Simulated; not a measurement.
# Ag2GeSeS3, LDA: a self-consistent calculation at fixed positions

Program: an electronic-structure code (development build), plane waves with its own PAW datasets. The cell is a crystal's, with a point defect. It was generated, and needn't be a real material.

## Input

Lengths are in Å, energies in eV and positions fractional. Keys for the starting density, mixing and convergence are left out.

```yaml
crystal:
  lattice:
    - [-0.088385, 5.340229, -0.092337]
    - [5.595617, -0.088385, -0.1313]
    - [2.883769, 2.717452, -5.35779]
  atoms:
    - { symbol: Ag, position: [0.278485, 0.773765, 0.495127] }
    - { symbol: Ge, position: [0.804369, 0.205473, 0.502647] }
    - { symbol: Se, position: [0.885587, 0.29687, 0.7794] }
    - { symbol: S, position: [0.713677, 0.673983, 0.206538] }
    - { symbol: S, position: [0.377512, 0.931439, 0.743752] }
    - { symbol: S, position: [0.028362, 0.072839, 0.300188] }
    - { symbol: Ag, position: [0.505463, 0.503691, 0.010786] }
kpoints:
  mp_grid: { grid: [4, 4, 4], shift: [0.5, 0.0, 0.5] }
magnetization:
  spin_polarized: false
scf:
  occupations: { method: fermi_dirac }
  lower_state_search: "off"
hamiltonian:
  pseudopotentials: { kind: paw }
  xc: lda
total_charge: -2
basis:
  ecutwfc: 420
```

## Result

- Free energy: -27107.0889 eV per cell, -3872.4413 eV per atom (its zero depends on the PAW datasets)
- Energy extrapolated to zero smearing: -27107.0887 eV per cell
- Valence electrons: 88
- k-points at the start of the run: 32
- Spin: not polarised

Electrons near each atom are the smooth valence density's integral over a sphere (radii in Å: Ag 1.40, Ge 1.40, Se 1.40, S 1.32). The spheres may overlap, only waves up to 11 Å⁻¹ are summed, and the values aren't ionic charges.

| Atom | Electrons |
|---|---|
| Ag 1 | 18.28 |
| Ge 2 | 13.97 |
| Se 3 | 15.21 |
| S 4 | 5.31 |
| S 5 | 5.54 |
| S 6 | 5.90 |
| Ag 7 | 18.19 |

Long-wave Fourier components of the smooth valence density, as its integral over the cell times exp(-iG·r), in electrons:

| h k l | d, Å | Re | Im |
|---|---|---|---|
| 0 0 1 | 5.239 | -9.87 | 8.06 |
| 0 1 1 | 5.035 | -10.8 | -5.55 |
| 0 1 0 | 4.833 | -8.43 | -4.26 |
| 1 0 1 | 4.825 | -19.6 | 13.4 |
| 1 0 0 | 4.687 | -4.52 | 5.28 |
| 1 -1 0 | 3.926 | -15.8 | 12.1 |
| 1 1 1 | 3.796 | -0.62 | 4.97 |
| 1 1 2 | 3.164 | 35.6 | 12.7 |
| 1 -1 -1 | 3.154 | 37.3 | 12.4 |
| 1 -1 1 | 3.129 | 27.4 | -23.5 |
| 0 1 2 | 3.029 | -3.53 | 13.8 |
| 1 1 0 | 2.991 | 37.7 | -21.0 |
| 1 0 2 | 2.971 | -18.8 | -3.22 |
| 0 1 -1 | 2.898 | -29.0 | -2.83 |

This state isn't known to be the ground state.
